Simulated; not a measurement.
# Yb8Sn4, PBE: a self-consistent calculation at fixed positions

Program: an electronic-structure code (development build), plane waves with its own PAW datasets. The cell is disordered. It was generated, and needn't be a real material.

## Input

Lengths are in Å, energies in eV and positions fractional. Keys for the starting density, mixing and convergence are left out.

```yaml
crystal:
  lattice:
    - [6.489593, 0.388029, -0.076885]
    - [-1.050479, 9.127778, -1.008843]
    - [-0.651335, 1.393582, 6.107063]
  atoms:
    - { symbol: Yb, position: [0.138147, 0.166234, 0.56702] }
    - { symbol: Yb, position: [0.714136, 0.327228, 0.806636] }
    - { symbol: Yb, position: [0.018797, 0.4771, 0.254759] }
    - { symbol: Yb, position: [0.518223, 0.5366, 0.11009] }
    - { symbol: Yb, position: [0.920791, 0.782938, 0.460889] }
    - { symbol: Yb, position: [0.455109, 0.644405, 0.579222] }
    - { symbol: Yb, position: [0.310533, 0.162455, 0.085259] }
    - { symbol: Yb, position: [0.951207, 0.911651, 0.939923] }
    - { symbol: Sn, position: [0.157912, 0.434953, 0.810656] }
    - { symbol: Sn, position: [0.692403, 0.195282, 0.388788] }
    - { symbol: Sn, position: [0.533007, 0.021998, 0.75408] }
    - { symbol: Sn, position: [0.383482, 0.838337, 0.147141] }
kpoints:
  mp_grid: { grid: [3, 2, 3], shift: [0.0, 0.0, 0.5] }
magnetization:
  spin_polarized: false
scf:
  occupations: { method: fermi_dirac }
  lower_state_search: "off"
hamiltonian:
  pseudopotentials: { kind: paw }
  xc: pbe
basis:
  ecutwfc: 420
```

## Result

- Free energy: -134457.9404 eV per cell, -11204.8284 eV per atom (its zero depends on the PAW datasets)
- Energy extrapolated to zero smearing: -134457.5634 eV per cell
- Valence electrons: 248
- k-points at the start of the run: 10
- Spin: not polarised

Electrons near each atom are the smooth valence density's integral over a sphere (radii in Å: Yb 1.40, Sn 1.40). The spheres may overlap, only waves up to 11 Å⁻¹ are summed, and the values aren't ionic charges.

| Atom | Electrons |
|---|---|
| Yb 1 | 22.11 |
| Yb 2 | 22.07 |
| Yb 3 | 22.04 |
| Yb 4 | 22.10 |
| Yb 5 | 21.99 |
| Yb 6 | 22.06 |
| Yb 7 | 22.14 |
| Yb 8 | 22.05 |
| Sn 9 | 12.44 |
| Sn 10 | 12.33 |
| Sn 11 | 12.35 |
| Sn 12 | 12.31 |

Long-wave Fourier components of the smooth valence density, as its integral over the cell times exp(-iG·r), in electrons:

| h k l | d, Å | Re | Im |
|---|---|---|---|
| 0 1 0 | 9.164 | -9.75 | -13.4 |
| 1 0 0 | 6.463 | 1.21 | -9.27 |
| 0 0 1 | 6.220 | 5.44 | 1.63 |
| 0 1 1 | 5.460 | 17.6 | 3.79 |
| 1 -1 0 | 5.387 | 22.8 | -5.18 |
| 1 1 0 | 5.182 | 6.09 | -6.09 |
| 0 1 -1 | 4.882 | -13.0 | -29.0 |
| 1 0 -1 | 4.713 | -5.46 | -3.11 |
| 0 2 0 | 4.582 | -2.69 | -7.51 |
| 1 -1 -1 | 4.413 | 12.6 | -24.4 |
| 1 0 1 | 4.281 | -29.8 | -12.1 |
| 1 1 -1 | 3.999 | 7.69 | -17.3 |
| 1 1 1 | 3.964 | 3.17 | 24.6 |
| 0 2 1 | 3.920 | 31.2 | 27.9 |

This state isn't known to be the ground state.
